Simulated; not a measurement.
# Mg3Tm3Ta3, r2SCAN: a self-consistent calculation at fixed positions

Program: an electronic-structure code (development build), plane waves with its own PAW datasets. The cell is a known structure type with other elements put in, then strained and with its atoms displaced. It was generated, and needn't be a real material.

## Input

Lengths are in Å, energies in eV and positions fractional. Keys for the starting density, mixing and convergence are left out.

```yaml
crystal:
  lattice:
    - [3.579468, 6.280912, -0.236612]
    - [-3.946495, 6.492815, -0.255048]
    - [0.011236, -0.173003, 4.354458]
  atoms:
    - { symbol: Mg, position: [0.261483, 0.747271, 0.490097] }
    - { symbol: Mg, position: [0.770099, 0.000238, 0.540608] }
    - { symbol: Mg, position: [0.992142, 0.229344, 0.486069] }
    - { symbol: Tm, position: [0.56819, 0.432498, 0.01135] }
    - { symbol: Tm, position: [0.437436, 0.009309, 0.99287] }
    - { symbol: Tm, position: [0.992116, 0.576983, 0.957169] }
    - { symbol: Ta, position: [0.672996, 0.675728, 0.476241] }
    - { symbol: Ta, position: [0.345718, 0.326843, 0.489554] }
    - { symbol: Ta, position: [0.998772, 0.989871, 0.010011] }
kpoints:
  mp_grid: { grid: [3, 3, 4], shift: [0.5, 0.5, 0.0] }
magnetization:
  spin_polarized: false
scf:
  occupations: { method: fermi_dirac }
  lower_state_search: standard
hamiltonian:
  pseudopotentials: { kind: paw }
  xc: r2scan
basis:
  ecutwfc: 500
```

## Result

- Free energy: -74370.4170 eV per cell, -8263.3797 eV per atom (its zero depends on the PAW datasets)
- Energy extrapolated to zero smearing: -74369.9544 eV per cell
- Valence electrons: 138
- k-points at the start of the run: 19
- Spin: not polarised

Electrons near each atom are the smooth valence density's integral over a sphere (radii in Å: Mg 1.40, Tm 1.40, Ta 1.40). The spheres may overlap, only waves up to 11 Å⁻¹ are summed, and the values aren't ionic charges.

| Atom | Electrons |
|---|---|
| Mg 1 | 9.16 |
| Mg 2 | 9.30 |
| Mg 3 | 9.13 |
| Tm 4 | 20.94 |
| Tm 5 | 20.91 |
| Tm 6 | 20.94 |
| Ta 7 | 11.11 |
| Ta 8 | 11.08 |
| Ta 9 | 11.13 |

Long-wave Fourier components of the smooth valence density, as its integral over the cell times exp(-iG·r), in electrons:

| h k l | d, Å | Re | Im |
|---|---|---|---|
| 0 1 0 | 6.639 | -5.60 | 0.76 |
| 1 1 0 | 6.364 | -6.41 | 2.97 |
| 1 0 0 | 6.318 | -8.12 | 2.87 |
| 0 0 1 | 4.345 | 21.9 | 2.81 |
| 1 2 0 | 3.788 | -4.07 | -12.9 |
| 1 -1 0 | 3.758 | -1.14 | -14.9 |
| 1 1 -1 | 3.726 | -3.13 | 8.02 |
| 0 1 -1 | 3.708 | -4.25 | 0.12 |
| 1 0 -1 | 3.644 | -5.90 | -4.08 |
| 2 1 0 | 3.609 | -2.02 | 10.7 |
| 0 1 1 | 3.567 | -8.83 | 0.00 |
| 1 0 1 | 3.519 | -8.48 | 5.84 |
| 1 1 1 | 3.465 | -13.1 | -4.20 |
| 0 2 0 | 3.320 | 28.5 | -4.33 |

This state isn't known to be the ground state.
